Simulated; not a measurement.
# Gd2C2O6, r2SCAN: a self-consistent calculation at fixed positions

Program: an electronic-structure code (development build), plane waves with its own PAW datasets. The cell is a slab in vacuum. It was generated, and needn't be a real material.

## Input

Lengths are in Å, energies in eV and positions fractional. Keys for the starting density, mixing and convergence are left out.

```yaml
crystal:
  lattice:
    - [5.04852, 0.0, 0.0]
    - [-2.524017, 4.38566, 0.0]
    - [0.0, 0.0, 14.683812]
  atoms:
    - { symbol: Gd, position: [0.794816, 0.217235, 0.254997] }
    - { symbol: Gd, position: [0.481241, 0.562854, 0.048377] }
    - { symbol: C, position: [0.107676, 0.879554, 0.151272] }
    - { symbol: C, position: [0.450298, 0.553371, 0.337423] }
    - { symbol: O, position: [0.376422, 0.839195, 0.155777] }
    - { symbol: O, position: [0.167496, 0.149009, 0.149254] }
    - { symbol: O, position: [0.850748, 0.631335, 0.150966] }
    - { symbol: O, position: [0.194945, 0.534133, 0.34628] }
    - { symbol: O, position: [0.47332, 0.312825, 0.350372] }
    - { symbol: O, position: [0.700994, 0.813944, 0.341382] }
kpoints:
  mp_grid: { grid: [4, 4, 1], shift: [0.0, 0.5, 0.0] }
magnetization:
  spin_polarized: false
scf:
  occupations: { method: fermi_dirac }
  lower_state_search: standard
hamiltonian:
  pseudopotentials: { kind: paw }
  xc: r2scan
basis:
  ecutwfc: 500
```

## Result

- Free energy: -22594.8675 eV per cell, -2259.4867 eV per atom (its zero depends on the PAW datasets)
- Energy extrapolated to zero smearing: -22594.7370 eV per cell
- Valence electrons: 80
- k-points at the start of the run: 8
- Spin: not polarised

Electrons near each atom are the smooth valence density's integral over a sphere (radii in Å: Gd 1.40, C 1.06, O 0.95). The spheres may overlap, only waves up to 11 Å⁻¹ are summed, and the values aren't ionic charges.

| Atom | Electrons |
|---|---|
| Gd 1 | 15.79 |
| Gd 2 | 15.86 |
| C 3 | 5.60 |
| C 4 | 6.05 |
| O 5 | 5.79 |
| O 6 | 6.04 |
| O 7 | 6.01 |
| O 8 | 6.02 |
| O 9 | 5.94 |
| O 10 | 5.96 |

Long-wave Fourier components of the smooth valence density, as its integral over the cell times exp(-iG·r), in electrons:

| h k l | d, Å | Re | Im |
|---|---|---|---|
| 0 0 1 | 14.684 | 16.2 | -58.3 |
| 0 0 2 | 7.342 | -17.4 | -8.24 |
| 0 0 3 | 4.895 | 10.3 | -6.70 |
| 0 1 0 | 4.386 | -13.0 | 0.08 |
| 1 0 0 | 4.376 | -13.1 | 3.85 |
| 1 -1 0 | 4.375 | 7.44 | 10.6 |
| 0 1 1 | 4.202 | -9.51 | 11.4 |
| 0 1 -1 | 4.202 | -0.39 | 3.88 |
| 1 0 1 | 4.193 | 0.25 | -0.67 |
| 1 0 -1 | 4.193 | -12.2 | -7.41 |
| 1 -1 1 | 4.193 | 15.5 | 1.23 |
| 1 -1 -1 | 4.193 | 2.30 | -2.73 |
| 0 1 2 | 3.765 | -3.52 | 8.92 |
| 0 1 -2 | 3.765 | -17.8 | 16.3 |

This state isn't known to be the ground state.
